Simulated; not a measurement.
# H4MgCo, r2SCAN: a self-consistent calculation at fixed positions

Program: an electronic-structure code (development build), plane waves with its own PAW datasets. The cell is a crystal's, with a point defect. It was generated, and needn't be a real material.

## Input

Lengths are in Å, energies in eV and positions fractional. Keys for the starting density, mixing and convergence are left out.

```yaml
crystal:
  lattice:
    - [4.240364, 0.020093, 0.056998]
    - [0.020093, 4.296639, 0.001749]
    - [0.038116, 0.00117, 2.748927]
  atoms:
    - { symbol: H, position: [0.304878, 0.31316, 0.012321] }
    - { symbol: H, position: [0.207472, 0.801924, 0.504418] }
    - { symbol: H, position: [0.701242, 0.680385, 0.99192] }
    - { symbol: H, position: [0.803743, 0.17949, 0.499824] }
    - { symbol: Mg, position: [0.994946, 0.991073, 0.999211] }
    - { symbol: Co, position: [0.513161, 0.493904, 0.517424] }
kpoints:
  mp_grid: { grid: [4, 4, 7], shift: [0.0, 0.5, 0.5] }
magnetization:
  spin_polarized: true
  magnetic_field: 10.85
scf:
  occupations: { method: cold, width: 0.027 }
hamiltonian:
  pseudopotentials: { kind: paw }
  xc: r2scan
total_charge: -1
basis:
  ecutwfc: 500
```

## Result

- Free energy: -7114.6774 eV per cell, -1185.7796 eV per atom (its zero depends on the PAW datasets)
- Energy extrapolated to zero smearing: -7114.6774 eV per cell
- Valence electrons: 32
- k-points at the start of the run: 56
- Spin: collinear
- Total spin moment of the cell: about 2.0 μB

Electrons near each atom are the smooth valence density's integral over a sphere (radii in Å: H 0.66, Mg 1.40, Co 1.39). The spheres may overlap, only waves up to 11 Å⁻¹ are summed, and the values aren't ionic charges. The spin moments are the program's own, from other spheres that don't overlap.

| Atom | Electrons | Spin moment, μB |
|---|---|---|
| H 1 | 0.74 | 0.03 |
| H 2 | 0.76 | 0.02 |
| H 3 | 0.75 | 0.02 |
| H 4 | 0.78 | 0.02 |
| Mg 5 | 9.53 | 0.02 |
| Co 6 | 16.80 | 1.57 |

Long-wave Fourier components of the smooth valence density, as its integral over the cell times exp(-iG·r), in electrons:

| h k l | d, Å | Re | Im |
|---|---|---|---|
| 0 1 0 | 4.296 | -6.43 | -0.08 |
| 1 0 0 | 4.239 | -6.34 | 1.44 |
| 1 1 0 | 3.032 | 20.2 | 0.10 |
| 1 -1 0 | 3.003 | 19.9 | -1.65 |
| 0 0 1 | 2.748 | -5.30 | 1.37 |
| 1 0 1 | 2.335 | 16.1 | -1.82 |
| 0 1 1 | 2.316 | 15.9 | -0.42 |
| 0 1 -1 | 2.314 | 16.0 | 1.87 |
| 1 0 -1 | 2.278 | 16.1 | 0.47 |
| 0 2 0 | 2.148 | 14.6 | 1.33 |
| 2 0 0 | 2.119 | 14.2 | -1.19 |
| 1 1 1 | 2.057 | -5.73 | 2.05 |
| 1 -1 1 | 2.047 | -1.91 | 2.00 |
| 1 1 -1 | 2.016 | -5.76 | -0.20 |

This state isn't known to be the ground state.
